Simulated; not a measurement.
# K2YCu3O7, a composed functional: a self-consistent calculation at fixed positions

Program: an electronic-structure code (development build), plane waves with its own PAW datasets. The cell is a known structure type with other elements put in, at an estimated volume. It was generated, and needn't be a real material.

## Input

Lengths are in Å, energies in eV and positions fractional. Keys for the starting density, mixing and convergence are left out.

```yaml
crystal:
  lattice:
    - [3.82118088, 0.0, 0.0]
    - [0.0, 3.88840488, 0.0]
    - [0.0, 0.0, 11.66110823]
  atoms:
    - { symbol: K, position: [0.5, 0.5, 0.1827] }
    - { symbol: K, position: [0.5, 0.5, 0.8173] }
    - { symbol: "Y", position: [0.5, 0.5, 0.5] }
    - { symbol: Cu, position: [0.0, 0.0, 0.0] }
    - { symbol: Cu, position: [0.0, 0.0, 0.3545] }
    - { symbol: Cu, position: [0.0, 0.0, 0.6455] }
    - { symbol: O, position: [0.0, 0.0, 0.1588] }
    - { symbol: O, position: [0.0, 0.0, 0.8412] }
    - { symbol: O, position: [0.5, 0.0, 0.3775] }
    - { symbol: O, position: [0.5, 0.0, 0.6225] }
    - { symbol: O, position: [0.0, 0.5, 0.377] }
    - { symbol: O, position: [0.0, 0.5, 0.623] }
    - { symbol: O, position: [0.0, 0.5, 0.0] }
kpoints:
  mp_grid: { grid: [5, 5, 2], shift: [0.0, 0.0, 0.0] }
magnetization:
  spin_polarized: false
scf:
  occupations: { method: fermi_dirac, width: 0.1162 }
  lower_state_search: "off"
hamiltonian:
  pseudopotentials: { kind: paw }
  xc: { exchange: rpw86, correlation: lyp }
basis:
  ecutwfc: 420
```

## Result

- Free energy: -30979.7671 eV per cell, -2383.0590 eV per atom (its zero depends on the PAW datasets)
- Energy extrapolated to zero smearing: -30979.5632 eV per cell
- Valence electrons: 128
- k-points at the start of the run: 18
- Spin: not polarised

Electrons near each atom are the smooth valence density's integral over a sphere (radii in Å: K 1.40, Y 1.40, Cu 1.40, O 0.95). The spheres may overlap, only waves up to 11 Å⁻¹ are summed, and the values aren't ionic charges.

| Atom | Electrons |
|---|---|
| K 1 | 7.86 |
| K 2 | 7.86 |
| Y 3 | 8.93 |
| Cu 4 | 19.24 |
| Cu 5 | 19.03 |
| Cu 6 | 19.03 |
| O 7 | 5.51 |
| O 8 | 5.51 |
| O 9 | 5.69 |
| O 10 | 5.69 |
| O 11 | 5.68 |
| O 12 | 5.68 |
| O 13 | 5.51 |

Long-wave Fourier components of the smooth valence density, as its integral over the cell times exp(-iG·r), in electrons:

| h k l | d, Å | Re | Im |
|---|---|---|---|
| 0 0 1 | 11.661 | -12.0 | 0.00 |
| 0 0 2 | 5.831 | 8.70 | 0.00 |
| 0 1 0 | 3.888 | 33.4 | 0.00 |
| 0 0 3 | 3.887 | 35.2 | 0.00 |
| 1 0 0 | 3.821 | 43.5 | 0.00 |
| 0 1 1 | 3.689 | -1.52 | 0.00 |
| 0 1 -1 | 3.689 | -1.52 | 0.00 |
| 1 0 1 | 3.631 | 8.44 | 0.00 |
| 1 0 -1 | 3.631 | 8.44 | 0.00 |
| 0 1 2 | 3.235 | 0.22 | 0.00 |
| 0 1 -2 | 3.235 | 0.22 | 0.00 |
| 1 0 2 | 3.196 | 9.43 | 0.00 |
| 1 0 -2 | 3.196 | 9.43 | 0.00 |
| 0 0 4 | 2.915 | -25.8 | 0.00 |

This state isn't known to be the ground state.
